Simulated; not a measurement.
# CuEr, r2SCAN +U: a self-consistent calculation at fixed positions

Program: an electronic-structure code (development build), plane waves with its own PAW datasets. The cell matches entry 1524956 of the Crystallography Open Database, at 0.977 times its volume per atom.

## Input

Lengths are in Å, energies in eV and positions fractional. Keys for the starting density, mixing and convergence are left out.

```yaml
crystal:
  lattice:
    - [3.39899146, 0.0, 0.0]
    - [0.0, 3.39899146, 0.0]
    - [0.0, 0.0, 3.39899146]
  atoms:
    - { symbol: Cu, position: [0.0, 0.0, 0.0], spin: 1.0 }
    - { symbol: Er, position: [0.5, 0.5, 0.5], spin: 3.0 }
kpoints:
  mp_grid: { grid: [5, 5, 5], shift: [0.5, 0.5, 0.5] }
magnetization:
  spin_polarized: true
scf:
  occupations: { method: fermi_dirac }
  lower_state_search: "off"
hamiltonian:
  pseudopotentials: { kind: paw }
  xc: r2scan
  hubbard:
    projectors: all-electron-ortho-atomic
    sites: [{ l: d, u_eff: 5.95, site: 0 }, { l: f, u_eff: 6.98, site: 1 }]
basis:
  ecutwfc: 500
```

## Result

- Free energy: -18730.4388 eV per cell, -9365.2194 eV per atom (its zero depends on the PAW datasets)
- Energy extrapolated to zero smearing: -18730.4161 eV per cell
- Valence electrons: 41
- k-points at the start of the run: 63 (the crystal's symmetry wasn't imposed)
- Spin: collinear
- Total spin moment of the cell: about 3.2 μB

Electrons near each atom are the smooth valence density's integral over a sphere (radii in Å: Cu 1.40, Er 1.40). The spheres may overlap, only waves up to 11 Å⁻¹ are summed, and the values aren't ionic charges. The spin moments are the program's own, from other spheres that don't overlap.

| Atom | Electrons | Spin moment, μB |
|---|---|---|
| Cu 1 | 18.65 | 0.02 |
| Er 2 | 19.75 | 3.07 |

Long-wave Fourier components of the smooth valence density, as its integral over the cell times exp(-iG·r), in electrons:

| h k l | d, Å | Re | Im |
|---|---|---|---|
| 0 1 1 | 2.403 | 25.1 | 0.00 |
| 0 1 -1 | 2.403 | 25.1 | 0.00 |
| 1 0 1 | 2.403 | 25.1 | 0.00 |
| 1 0 -1 | 2.403 | 25.1 | 0.00 |
| 1 1 0 | 2.403 | 25.1 | 0.00 |
| 1 -1 0 | 2.403 | 25.1 | 0.00 |
| 1 1 1 | 1.962 | 1.23 | 0.00 |
| 1 1 -1 | 1.962 | 1.23 | 0.00 |
| 1 -1 1 | 1.962 | 1.23 | 0.00 |
| 1 -1 -1 | 1.962 | 1.23 | 0.00 |
| 0 0 2 | 1.700 | 18.0 | 0.00 |
| 0 2 0 | 1.700 | 18.0 | 0.00 |
| 2 0 0 | 1.700 | 18.0 | 0.00 |
| 0 1 2 | 1.520 | 2.04 | 0.00 |

This state isn't known to be the ground state. An open f shell has many self-consistent states, and a run often ends in a higher one.
